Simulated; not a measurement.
# KF2Se6, r2SCAN: a self-consistent calculation at fixed positions

Program: an electronic-structure code (development build), plane waves with its own PAW datasets. The cell is a known structure type with other elements put in, at an estimated volume. It was generated, and needn't be a real material.

## Input

Lengths are in Å, energies in eV and positions fractional. Keys for the starting density, mixing and convergence are left out.

```yaml
crystal:
  lattice:
    - [0.0, 5.340036, 0.0]
    - [3.902527, 0.0, 0.0]
    - [1.951264, 2.670018, -10.418145]
  atoms:
    - { symbol: K, position: [0.0, 0.0, 0.0] }
    - { symbol: F, position: [0.32085, 0.82085, 0.3583] }
    - { symbol: F, position: [0.67915, 0.17915, 0.6417] }
    - { symbol: Se, position: [0.2264, 0.2264, 0.5472] }
    - { symbol: Se, position: [0.7736, 0.7736, 0.4528] }
    - { symbol: Se, position: [0.6378, 0.39514, 0.20972] }
    - { symbol: Se, position: [0.15248, 0.39514, 0.20972] }
    - { symbol: Se, position: [0.3622, 0.60486, 0.79028] }
    - { symbol: Se, position: [0.84752, 0.60486, 0.79028] }
kpoints:
  mp_grid: { grid: [4, 5, 2], shift: [0.5, 0.0, 0.0] }
magnetization:
  spin_polarized: false
scf:
  occupations: { method: gaussian, width: 0.038 }
  lower_state_search: "off"
hamiltonian:
  pseudopotentials: { kind: paw }
  xc: r2scan
basis:
  ecutwfc: 500
```

## Result

- Free energy: -36022.2718 eV per cell, -4002.4746 eV per atom (its zero depends on the PAW datasets)
- Energy extrapolated to zero smearing: -36022.2670 eV per cell
- Valence electrons: 119
- k-points at the start of the run: 20
- Spin: not polarised

Electrons near each atom are the smooth valence density's integral over a sphere (radii in Å: K 1.40, F 0.96, Se 1.40). The spheres may overlap, only waves up to 11 Å⁻¹ are summed, and the values aren't ionic charges.

| Atom | Electrons |
|---|---|
| K 1 | 7.90 |
| F 2 | 6.59 |
| F 3 | 6.59 |
| Se 4 | 14.30 |
| Se 5 | 14.30 |
| Se 6 | 14.67 |
| Se 7 | 14.67 |
| Se 8 | 14.67 |
| Se 9 | 14.67 |

Long-wave Fourier components of the smooth valence density, as its integral over the cell times exp(-iG·r), in electrons:

| h k l | d, Å | Re | Im |
|---|---|---|---|
| 0 0 1 | 10.418 | -14.3 | 0.00 |
| 0 0 2 | 5.209 | -21.1 | 0.00 |
| 1 0 0 | 5.173 | 3.46 | 0.00 |
| 1 0 1 | 5.173 | 3.46 | 0.00 |
| 1 0 2 | 4.233 | 8.53 | 0.00 |
| 1 0 -1 | 4.233 | 8.53 | 0.00 |
| 0 1 0 | 3.836 | -24.0 | 0.00 |
| 0 1 1 | 3.836 | -24.0 | 0.00 |
| 0 0 3 | 3.473 | -30.9 | 0.00 |
| 0 1 -1 | 3.402 | 2.48 | 0.00 |
| 0 1 2 | 3.402 | 2.48 | 0.00 |
| 1 0 3 | 3.285 | 13.6 | 0.00 |
| 1 0 -2 | 3.285 | 13.6 | 0.00 |
| 1 1 1 | 3.151 | 18.0 | 0.00 |

This state isn't known to be the ground state.
